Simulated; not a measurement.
# CaGa4, PBE: a self-consistent calculation at fixed positions

Program: an electronic-structure code (development build), plane waves with its own PAW datasets. The cell is a known structure type with other elements put in, then strained and with its atoms displaced. It was generated, and needn't be a real material.

## Input

Lengths are in Å, energies in eV and positions fractional. Keys for the starting density, mixing and convergence are left out.

```yaml
crystal:
  lattice:
    - [0.008615, 4.311689, -0.057932]
    - [4.505497, 0.008615, 0.042773]
    - [2.205275, 2.230284, -5.0857]
  atoms:
    - { symbol: Ca, position: [0.038364, 0.00242, 0.941803] }
    - { symbol: Ga, position: [0.473788, 0.370802, 0.227319] }
    - { symbol: Ga, position: [0.582135, 0.619613, 0.778853] }
    - { symbol: Ga, position: [0.715509, 0.26727, 0.470751] }
    - { symbol: Ga, position: [0.240267, 0.793218, 0.488] }
kpoints:
  mp_grid: { grid: [5, 4, 4], shift: [0.5, 0.5, 0.5] }
magnetization:
  spin_polarized: false
scf:
  occupations: { method: fermi_dirac, width: 0.0629 }
  lower_state_search: "off"
hamiltonian:
  pseudopotentials: { kind: paw }
  xc: pbe
basis:
  ecutwfc: 420
```

## Result

- Free energy: -16948.9954 eV per cell, -3389.7991 eV per atom (its zero depends on the PAW datasets)
- Energy extrapolated to zero smearing: -16948.9889 eV per cell
- Valence electrons: 62
- k-points at the start of the run: 40
- Spin: not polarised

Electrons near each atom are the smooth valence density's integral over a sphere (radii in Å: Ca 1.40, Ga 1.40). The spheres may overlap, only waves up to 11 Å⁻¹ are summed, and the values aren't ionic charges.

| Atom | Electrons |
|---|---|
| Ca 1 | 8.47 |
| Ga 2 | 12.58 |
| Ga 3 | 12.23 |
| Ga 4 | 12.37 |
| Ga 5 | 12.11 |

Long-wave Fourier components of the smooth valence density, as its integral over the cell times exp(-iG·r), in electrons:

| h k l | d, Å | Re | Im |
|---|---|---|---|
| 0 0 1 | 5.076 | -11.3 | -0.16 |
| 0 1 0 | 4.148 | -6.32 | -0.89 |
| 0 1 1 | 4.088 | -13.3 | 2.42 |
| 1 0 1 | 4.007 | -0.41 | 3.54 |
| 1 0 0 | 3.929 | -14.2 | 1.56 |
| 1 1 1 | 3.121 | 5.15 | -3.74 |
| 1 -1 0 | 3.108 | 4.38 | -10.8 |
| 0 1 -1 | 2.732 | 14.4 | -1.28 |
| 1 0 2 | 2.698 | 14.7 | -1.72 |
| 1 -1 1 | 2.691 | 15.7 | 9.33 |
| 0 1 2 | 2.680 | 14.6 | 3.49 |
| 1 1 2 | 2.666 | 18.3 | 6.10 |
| 1 1 0 | 2.652 | 28.8 | -3.16 |
| 1 0 -1 | 2.627 | 7.37 | -3.30 |

This state isn't known to be the ground state.
